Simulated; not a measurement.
# Cs2La2Cd2Te6, a composed functional: a self-consistent calculation at fixed positions

Program: an electronic-structure code (development build), plane waves with its own PAW datasets. The cell is a slab in vacuum. It was generated, and needn't be a real material.

## Input

Lengths are in Å, energies in eV and positions fractional. Keys for the starting density, mixing and convergence are left out.

```yaml
crystal:
  lattice:
    - [4.628468, 0.0, 0.0]
    - [-0.020837, -12.202248, 0.0]
    - [0.0, 0.0, 18.179025]
  atoms:
    - { symbol: Cs, position: [0.129793, 0.717357, 0.173314] }
    - { symbol: Cs, position: [0.666022, 0.257874, 0.138872] }
    - { symbol: La, position: [0.615336, 0.511264, 0.357498] }
    - { symbol: La, position: [0.68842, 0.026279, 0.390731] }
    - { symbol: Cd, position: [0.10969, 0.777362, 0.418799] }
    - { symbol: Cd, position: [0.178178, 0.248755, 0.319833] }
    - { symbol: Te, position: [0.646441, 0.742739, 0.325649] }
    - { symbol: Te, position: [0.682428, 0.252051, 0.427047] }
    - { symbol: Te, position: [0.67067, 0.534827, 0.052668] }
    - { symbol: Te, position: [0.100132, 0.030863, 0.266196] }
    - { symbol: Te, position: [0.147393, 0.460365, 0.254441] }
    - { symbol: Te, position: [0.591158, 0.960766, 0.046938] }
kpoints:
  mp_grid: { grid: [4, 2, 1], shift: [0.5, 0.0, 0.0] }
magnetization:
  spin_polarized: false
scf:
  occupations: { method: fermi_dirac }
  lower_state_search: "off"
hamiltonian:
  pseudopotentials: { kind: paw }
  xc: { exchange: slater, correlation: lyp }
basis:
  ecutwfc: 420
```

## Result

- Free energy: -79590.1358 eV per cell, -6632.5113 eV per atom (its zero depends on the PAW datasets)
- Energy extrapolated to zero smearing: -79589.9171 eV per cell
- Valence electrons: 176
- k-points at the start of the run: 4
- Spin: not polarised

Electrons near each atom are the smooth valence density's integral over a sphere (radii in Å: Cs 1.40, La 1.40, Cd 1.40, Te 1.40). The spheres may overlap, only waves up to 11 Å⁻¹ are summed, and the values aren't ionic charges.

| Atom | Electrons |
|---|---|
| Cs 1 | 6.66 |
| Cs 2 | 6.64 |
| La 3 | 8.23 |
| La 4 | 8.20 |
| Cd 5 | 18.69 |
| Cd 6 | 18.70 |
| Te 7 | 14.21 |
| Te 8 | 14.19 |
| Te 9 | 13.92 |
| Te 10 | 14.09 |
| Te 11 | 14.18 |
| Te 12 | 13.87 |

Long-wave Fourier components of the smooth valence density, as its integral over the cell times exp(-iG·r), in electrons:

| h k l | d, Å | Re | Im |
|---|---|---|---|
| 0 0 1 | 18.179 | -24.0 | -119 |
| 0 1 0 | 12.202 | 0.49 | -0.87 |
| 0 1 1 | 10.132 | -11.3 | 7.35 |
| 0 1 -1 | 10.132 | -0.44 | 2.15 |
| 0 0 2 | 9.089 | -13.2 | 45.9 |
| 0 1 2 | 7.289 | 9.64 | 19.3 |
| 0 1 -2 | 7.289 | 4.38 | 6.06 |
| 0 2 0 | 6.101 | -9.50 | 1.16 |
| 0 0 3 | 6.060 | 48.3 | -33.3 |
| 0 2 1 | 5.784 | 43.6 | 7.30 |
| 0 2 -1 | 5.784 | 46.2 | -11.3 |
| 0 1 3 | 5.427 | 14.1 | -5.72 |
| 0 1 -3 | 5.427 | -11.0 | 5.79 |
| 0 2 2 | 5.066 | -0.07 | -29.9 |

This state isn't known to be the ground state.
